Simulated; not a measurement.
# Ge3Tm3Ga3, PBE +U: a self-consistent calculation at fixed positions

Program: an electronic-structure code (development build), plane waves with its own PAW datasets. The cell is a known structure type with other elements put in, at an estimated volume. It was generated, and needn't be a real material.

## Input

Lengths are in Å, energies in eV and positions fractional. Keys for the starting density, mixing and convergence are left out.

```yaml
crystal:
  lattice:
    - [7.00584907, 0.0, 0.0]
    - [-3.50292454, 6.06724538, 0.0]
    - [0.0, 0.0, 4.11138176]
  atoms:
    - { symbol: Ge, position: [0.0, 0.0, 0.0] }
    - { symbol: Tm, position: [0.58159, 0.0, 0.0], spin: 2.0 }
    - { symbol: Tm, position: [0.41841, 0.41841, 0.0], spin: 2.0 }
    - { symbol: Tm, position: [0.0, 0.58159, 0.0], spin: 2.0 }
    - { symbol: Ge, position: [0.3333, 0.6667, 0.5] }
    - { symbol: Ge, position: [0.6667, 0.3333, 0.5] }
    - { symbol: Ga, position: [0.25011, 0.0, 0.5] }
    - { symbol: Ga, position: [0.74989, 0.74989, 0.5] }
    - { symbol: Ga, position: [0.0, 0.25011, 0.5] }
kpoints:
  mp_grid: { grid: [3, 3, 5], shift: [0.0, 0.0, 0.0] }
magnetization:
  spin_polarized: true
scf:
  occupations: { method: fermi_dirac }
hamiltonian:
  pseudopotentials: { kind: paw }
  xc: pbe
  hubbard:
    projectors: all-electron-ortho-atomic
    sites: [{ species: Tm, l: f, u_eff: 3.55 }]
basis:
  ecutwfc: 420
```

## Result

- Free energy: -62971.4679 eV per cell, -6996.8298 eV per atom (its zero depends on the PAW datasets)
- Energy extrapolated to zero smearing: -62971.3743 eV per cell
- Valence electrons: 150
- k-points at the start of the run: 23 (the crystal's symmetry wasn't imposed)
- Spin: collinear
- Total spin moment of the cell: about 3.5 μB

Electrons near each atom are the smooth valence density's integral over a sphere (radii in Å: Ge 1.40, Tm 1.40, Ga 1.40). The spheres may overlap, only waves up to 11 Å⁻¹ are summed, and the values aren't ionic charges. The spin moments are the program's own, from other spheres that don't overlap.

| Atom | Electrons | Spin moment, μB |
|---|---|---|
| Ge 1 | 12.99 | 0.00 |
| Tm 2 | 21.03 | 1.17 |
| Tm 3 | 21.03 | 1.17 |
| Tm 4 | 21.03 | 1.17 |
| Ge 5 | 13.15 | 0.00 |
| Ge 6 | 13.15 | 0.00 |
| Ga 7 | 12.12 | 0.00 |
| Ga 8 | 12.12 | 0.00 |
| Ga 9 | 12.12 | 0.00 |

Long-wave Fourier components of the smooth valence density, as its integral over the cell times exp(-iG·r), in electrons:

| h k l | d, Å | Re | Im |
|---|---|---|---|
| 0 1 0 | 6.067 | -3.65 | 0.00 |
| 1 -1 0 | 6.067 | -3.66 | 0.00 |
| 1 0 0 | 6.067 | -3.65 | 0.00 |
| 0 0 1 | 4.111 | 12.3 | 0.00 |
| 1 -2 0 | 3.503 | 0.89 | 11.9 |
| 1 1 0 | 3.503 | 0.89 | 11.9 |
| 2 -1 0 | 3.503 | 0.89 | -11.9 |
| 0 1 1 | 3.404 | -1.53 | 0.00 |
| 0 1 -1 | 3.404 | -1.53 | 0.00 |
| 1 -1 1 | 3.404 | -1.52 | 0.00 |
| 1 -1 -1 | 3.404 | -1.52 | 0.00 |
| 1 0 1 | 3.404 | -1.53 | 0.00 |
| 1 0 -1 | 3.404 | -1.53 | 0.00 |
| 0 2 0 | 3.034 | 23.2 | 0.00 |

This state isn't known to be the ground state. An open f shell has many self-consistent states, and a run often ends in a higher one.
